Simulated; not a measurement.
# Li2ZrTeP6, CAM-B3LYP: a self-consistent calculation at fixed positions

Program: an electronic-structure code (development build), plane waves with its own PAW datasets. The cell is a known structure type with other elements put in, at an estimated volume. It was generated, and needn't be a real material.

## Input

Lengths are in Å, energies in eV and positions fractional. Keys for the starting density, mixing and convergence are left out.

```yaml
crystal:
  lattice:
    - [6.035708, 0.0, 0.0]
    - [-3.017854, 5.227085, 0.0]
    - [-3.017854, 1.742362, 5.386473]
  atoms:
    - { symbol: Li, position: [0.29, 0.71, 0.87] }
    - { symbol: Li, position: [0.76, 0.24, 0.28] }
    - { symbol: Zr, position: [0.993, 0.007, 0.979] }
    - { symbol: Te, position: [0.5, 0.5, 0.5] }
    - { symbol: P, position: [0.126, 0.278, 0.231] }
    - { symbol: P, position: [0.722, 0.617, 0.231] }
    - { symbol: P, position: [0.383, 0.874, 0.231] }
    - { symbol: P, position: [0.228, 0.386, 0.728] }
    - { symbol: P, position: [0.614, 0.114, 0.728] }
    - { symbol: P, position: [0.886, 0.772, 0.728] }
kpoints:
  mp_grid: { grid: [2, 2, 2], shift: [0, 0, 0] }
magnetization:
  spin_polarized: false
scf:
  occupations: { method: fermi_dirac }
hamiltonian:
  pseudopotentials: { kind: paw }
  xc: cam_b3lyp
basis:
  ecutwfc: 420
```

## Result

The hybrid ran on the mesh above. Its free energy and density were then corrected to a 4×4×4 mesh, by adding the change that a BLYP run showed between the two meshes.

- Free energy: -16158.7652 eV per cell, -1615.8765 eV per atom (its zero depends on the PAW datasets)
- Valence electrons: 64
- k-points at the start of the run: 4
- Spin: not polarised

Electrons near each atom are the smooth valence density's integral over a sphere (radii in Å: Li 1.40, Zr 1.40, Te 1.40, P 1.39). The spheres may overlap, only waves up to 11 Å⁻¹ are summed, and the values aren't ionic charges.

| Atom | Electrons |
|---|---|
| Li 1 | 3.23 |
| Li 2 | 3.23 |
| Zr 3 | 10.87 |
| Te 4 | 14.88 |
| P 5 | 4.69 |
| P 6 | 4.69 |
| P 7 | 4.69 |
| P 8 | 4.73 |
| P 9 | 4.73 |
| P 10 | 4.73 |

Long-wave Fourier components of the smooth valence density, as its integral over the cell times exp(-iG·r), in electrons:

| h k l | d, Å | Re | Im |
|---|---|---|---|
| 0 0 1 | 5.386 | -2.78 | 0.56 |
| 0 1 0 | 4.973 | -4.32 | -0.17 |
| 1 0 0 | 4.973 | -4.32 | 0.17 |
| 1 -1 -1 | 4.973 | -4.32 | -0.17 |
| 0 1 1 | 4.389 | 18.1 | 3.49 |
| 1 0 -1 | 4.389 | 18.1 | -3.49 |
| 1 -1 0 | 4.389 | 18.1 | 3.49 |
| 0 1 -1 | 3.196 | 17.5 | 0.39 |
| 1 0 1 | 3.196 | 17.5 | -0.39 |
| 1 -1 -2 | 3.196 | 17.5 | 0.39 |
| 1 1 0 | 3.018 | 14.0 | 0.17 |
| 1 -2 -1 | 3.018 | 14.0 | 0.17 |
| 2 -1 -1 | 3.018 | 14.0 | -0.17 |
| 0 1 2 | 2.749 | -4.43 | 2.31 |

This state isn't known to be the ground state.
